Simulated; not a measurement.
# Cl4Cu2Fe2, r2SCAN: a self-consistent calculation at fixed positions

Program: an electronic-structure code (development build), plane waves with its own PAW datasets. The cell is a known structure type with other elements put in, then strained and with its atoms displaced. It was generated, and needn't be a real material.

## Input

Lengths are in Å, energies in eV and positions fractional. Keys for the starting density, mixing and convergence are left out.

```yaml
crystal:
  lattice:
    - [3.90266, 0.034026, -0.046461]
    - [-1.921862, 3.286457, 0.05234]
    - [-0.175265, 0.126798, 14.463336]
  atoms:
    - { symbol: Cl, position: [0.33844, 0.631995, 0.088525] }
    - { symbol: Cl, position: [0.717822, 0.322543, 0.582948] }
    - { symbol: Cl, position: [0.336272, 0.70844, 0.428967] }
    - { symbol: Cl, position: [0.61237, 0.338103, 0.899104] }
    - { symbol: Cu, position: [0.282855, 0.597307, 0.254638] }
    - { symbol: Cu, position: [0.695223, 0.306779, 0.765358] }
    - { symbol: Fe, position: [0.051357, 0.052491, 0.005874] }
    - { symbol: Fe, position: [0.957983, 0.001452, 0.504233] }
kpoints:
  mp_grid: { grid: [5, 5, 2], shift: [0.0, 0.0, 0.0] }
magnetization:
  spin_polarized: false
scf:
  occupations: { method: fermi_dirac }
  lower_state_search: "off"
hamiltonian:
  pseudopotentials: { kind: paw }
  xc: r2scan
basis:
  ecutwfc: 500
```

## Result

- Free energy: -26565.2958 eV per cell, -3320.6620 eV per atom (its zero depends on the PAW datasets)
- Energy extrapolated to zero smearing: -26565.1563 eV per cell
- Valence electrons: 98
- k-points at the start of the run: 26
- Spin: not polarised

Electrons near each atom are the smooth valence density's integral over a sphere (radii in Å: Cl 1.28, Cu 1.40, Fe 1.40). The spheres may overlap, only waves up to 11 Å⁻¹ are summed, and the values aren't ionic charges.

| Atom | Electrons |
|---|---|
| Cl 1 | 6.26 |
| Cl 2 | 6.28 |
| Cl 3 | 6.26 |
| Cl 4 | 6.41 |
| Cu 5 | 18.03 |
| Cu 6 | 18.48 |
| Fe 7 | 15.19 |
| Fe 8 | 15.43 |

Long-wave Fourier components of the smooth valence density, as its integral over the cell times exp(-iG·r), in electrons:

| h k l | d, Å | Re | Im |
|---|---|---|---|
| 0 0 1 | 14.459 | 0.47 | 0.63 |
| 0 0 2 | 7.229 | 5.76 | 2.44 |
| 0 0 3 | 4.819 | -6.95 | 0.15 |
| 0 0 4 | 3.615 | 45.5 | -11.5 |
| 1 0 0 | 3.386 | 6.82 | -1.59 |
| 1 -1 0 | 3.333 | -1.49 | 7.86 |
| 1 0 -1 | 3.305 | 33.6 | -3.99 |
| 0 1 0 | 3.303 | -1.78 | -9.70 |
| 1 0 1 | 3.288 | -38.0 | -8.58 |
| 1 -1 -1 | 3.269 | -26.9 | 0.93 |
| 0 1 1 | 3.232 | 26.9 | 0.75 |
| 1 -1 1 | 3.227 | 33.0 | -10.7 |
| 0 1 -1 | 3.207 | -31.3 | -12.7 |
| 1 0 -2 | 3.080 | 28.3 | 3.67 |

This state isn't known to be the ground state.
